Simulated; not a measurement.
# N12Nd2Mo2Ba3In, a composed functional +U: a self-consistent calculation at fixed positions

Program: an electronic-structure code (development build), plane waves with its own PAW datasets. The cell is a crystal's, with a point defect. It was generated, and needn't be a real material.

## Input

Lengths are in Å, energies in eV and positions fractional. Keys for the starting density, mixing and convergence are left out.

```yaml
crystal:
  lattice:
    - [0.041479, 5.87042, -0.121049]
    - [8.496427, 3.076059, -4.074059]
    - [-2.946496, 2.990561, -4.378129]
  atoms:
    - { symbol: "N", position: [0.277109, 0.361846, 0.097949] }
    - { symbol: "N", position: [0.271524, 0.870277, 0.597608] }
    - { symbol: "N", position: [0.722795, 0.135786, 0.403888] }
    - { symbol: "N", position: [0.731921, 0.63462, 0.900088] }
    - { symbol: "N", position: [0.228807, 0.344145, 0.655182] }
    - { symbol: "N", position: [0.212496, 0.849039, 0.162432] }
    - { symbol: "N", position: [0.77382, 0.154801, 0.834343] }
    - { symbol: "N", position: [0.766283, 0.659947, 0.348331] }
    - { symbol: Nd, position: [0.00059, 0.994344, 0.998021], spin: 3.0 }
    - { symbol: Nd, position: [0.013128, 0.492799, 0.482155], spin: 3.0 }
    - { symbol: Mo, position: [0.499527, 0.254424, 0.758117], spin: 2.0 }
    - { symbol: Mo, position: [0.495215, 0.749503, 0.256069], spin: 2.0 }
    - { symbol: "N", position: [0.311752, 0.124958, 0.870792] }
    - { symbol: "N", position: [0.304979, 0.630131, 0.369242] }
    - { symbol: "N", position: [0.687855, 0.378932, 0.636356] }
    - { symbol: "N", position: [0.676947, 0.875094, 0.140555] }
    - { symbol: Ba, position: [0.765882, 0.369222, 0.097253] }
    - { symbol: Ba, position: [0.754659, 0.865964, 0.615464] }
    - { symbol: Ba, position: [0.253304, 0.130853, 0.376389] }
    - { symbol: In, position: [0.25881, 0.62746, 0.885222] }
kpoints:
  mp_grid: { grid: [4, 2, 4], shift: [0.5, 0.0, 0.5] }
magnetization:
  spin_polarized: true
scf:
  occupations: { method: gaussian, width: 0.1668 }
hamiltonian:
  pseudopotentials: { kind: paw }
  xc:
    exchange: { pbe: { weight: 1.0, kappa: 0.523, mu: 0.2209 } }
    correlation: { pbe: { weight: 1.0, beta: 0.0522 } }
  hubbard:
    projectors: all-electron-ortho-atomic
    sites:
      - { species: Mo, l: d, u: 3.15, j: 0.87 }
      - { species: Nd, l: f, u: 6.97, j: 0.85 }
basis:
  ecutwfc: 420
```

## Result

- Free energy: -52602.3999 eV per cell, -2630.1200 eV per atom (its zero depends on the PAW datasets)
- Energy extrapolated to zero smearing: -52602.3009 eV per cell
- Valence electrons: 159
- k-points at the start of the run: 16
- Spin: collinear
- Total spin moment of the cell: about -1.1 μB

Electrons near each atom are the smooth valence density's integral over a sphere (radii in Å: N 1.02, Nd 1.40, Mo 1.40, Ba 1.40, In 1.40). The spheres may overlap, only waves up to 11 Å⁻¹ are summed, and the values aren't ionic charges. The spin moments are the program's own, from other spheres that don't overlap.

| Atom | Electrons | Spin moment, μB |
|---|---|---|
| N 1 | 4.89 | -0.41 |
| N 2 | 4.79 | -0.46 |
| N 3 | 4.72 | -0.71 |
| N 4 | 4.69 | -0.60 |
| N 5 | 4.84 | -0.48 |
| N 6 | 4.81 | -0.41 |
| N 7 | 4.89 | -0.41 |
| N 8 | 4.83 | -0.43 |
| Nd 9 | 11.98 | 2.64 |
| Nd 10 | 11.97 | 2.67 |
| Mo 11 | 14.38 | 0.07 |
| Mo 12 | 14.40 | 0.06 |
| N 13 | 4.85 | -0.49 |
| N 14 | 4.94 | -0.35 |
| N 15 | 4.90 | -0.35 |
| N 16 | 4.92 | -0.41 |
| Ba 17 | 7.47 | -0.02 |
| Ba 18 | 7.47 | -0.02 |
| Ba 19 | 7.48 | -0.02 |
| In 20 | 11.15 | 0.02 |

Long-wave Fourier components of the smooth valence density, as its integral over the cell times exp(-iG·r), in electrons:

| h k l | d, Å | Re | Im |
|---|---|---|---|
| 0 1 0 | 9.254 | -2.51 | 2.24 |
| 0 0 1 | 5.170 | 3.10 | 1.84 |
| 1 0 1 | 5.042 | 0.87 | -3.45 |
| 1 1 0 | 5.002 | 2.84 | 2.68 |
| 1 1 1 | 4.914 | -3.08 | 5.91 |
| 0 1 -1 | 4.856 | -12.3 | 2.72 |
| 1 0 0 | 4.736 | -7.71 | -5.14 |
| 0 2 0 | 4.627 | -11.8 | -1.52 |
| 0 1 1 | 4.235 | 29.2 | -0.94 |
| 1 2 0 | 4.127 | 27.5 | 1.38 |
| 1 -1 1 | 4.061 | 27.9 | -0.25 |
| 1 2 1 | 3.868 | -2.41 | -2.41 |
| 0 2 -1 | 3.760 | -1.74 | -2.57 |
| 1 -1 0 | 3.713 | -2.35 | 3.34 |

This state isn't known to be the ground state. An open f shell has many self-consistent states, and a run often ends in a higher one.
